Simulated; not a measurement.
# GaI3, PBE: a self-consistent calculation at fixed positions

Program: an electronic-structure code (development build), plane waves with its own PAW datasets. The system is an isolated atom, molecule or cluster in a periodic box.

## Input

Lengths are in Å, energies in eV and positions fractional. Keys for the starting density, mixing and convergence are left out.

```yaml
crystal:
  lattice:
    - [12.071712, 0.0, 0.0]
    - [0.0, 11.846289, 0.0]
    - [0.0, 0.0, 13.326287]
  atoms:
    - { symbol: Ga, position: [0.472346573, 0.521134529, 0.499216061] }
    - { symbol: I, position: [0.415776966, 0.618808468, 0.338856945] }
    - { symbol: I, position: [0.625926708, 0.381191532, 0.49956893] }
    - { symbol: I, position: [0.374073292, 0.56009564, 0.661143055] }
kpoints:
  mp_grid: { grid: [1, 1, 1], shift: [0.0, 0.0, 0.0] }
magnetization:
  spin_polarized: false
scf:
  occupations: { method: gaussian, width: 0.058 }
  lower_state_search: "off"
hamiltonian:
  pseudopotentials: { kind: paw }
  xc: pbe
basis:
  ecutwfc: 420
```

## Result

- Free energy: -26323.3777 eV per cell, -6580.8444 eV per atom (its zero depends on the PAW datasets)
- Energy extrapolated to zero smearing: -26323.3777 eV per cell
- Valence electrons: 64
- k-points at the start of the run: 1
- Spin: not polarised

Electrons near each atom are the smooth valence density's integral over a sphere (radii in Å: Ga 1.40, I 1.40). The spheres may overlap, only waves up to 11 Å⁻¹ are summed, and the values aren't ionic charges.

| Atom | Electrons |
|---|---|
| Ga 1 | 11.98 |
| I 2 | 15.08 |
| I 3 | 15.09 |
| I 4 | 15.09 |

Long-wave Fourier components of the smooth valence density, as its integral over the cell times exp(-iG·r), in electrons:

| h k l | d, Å | Re | Im |
|---|---|---|---|
| 0 0 1 | 13.326 | -46.6 | -0.11 |
| 1 0 0 | 12.072 | -49.5 | -10.4 |
| 0 1 0 | 11.846 | -51.6 | 7.68 |
| 1 0 1 | 8.947 | 39.2 | 3.35 |
| 1 0 -1 | 8.947 | 33.5 | -1.12 |
| 0 1 1 | 8.854 | 41.9 | -2.23 |
| 0 1 -1 | 8.854 | 33.5 | 2.81 |
| 1 1 0 | 8.455 | 57.7 | 2.73 |
| 1 -1 0 | 8.455 | 22.8 | 17.4 |
| 1 1 1 | 7.139 | -50.4 | -2.21 |
| 1 1 -1 | 7.139 | -34.4 | -0.44 |
| 1 -1 1 | 7.139 | -16.8 | -2.26 |
| 1 -1 -1 | 7.139 | -17.7 | -4.73 |
| 0 0 2 | 6.663 | 13.5 | 0.19 |

This state isn't known to be the ground state.
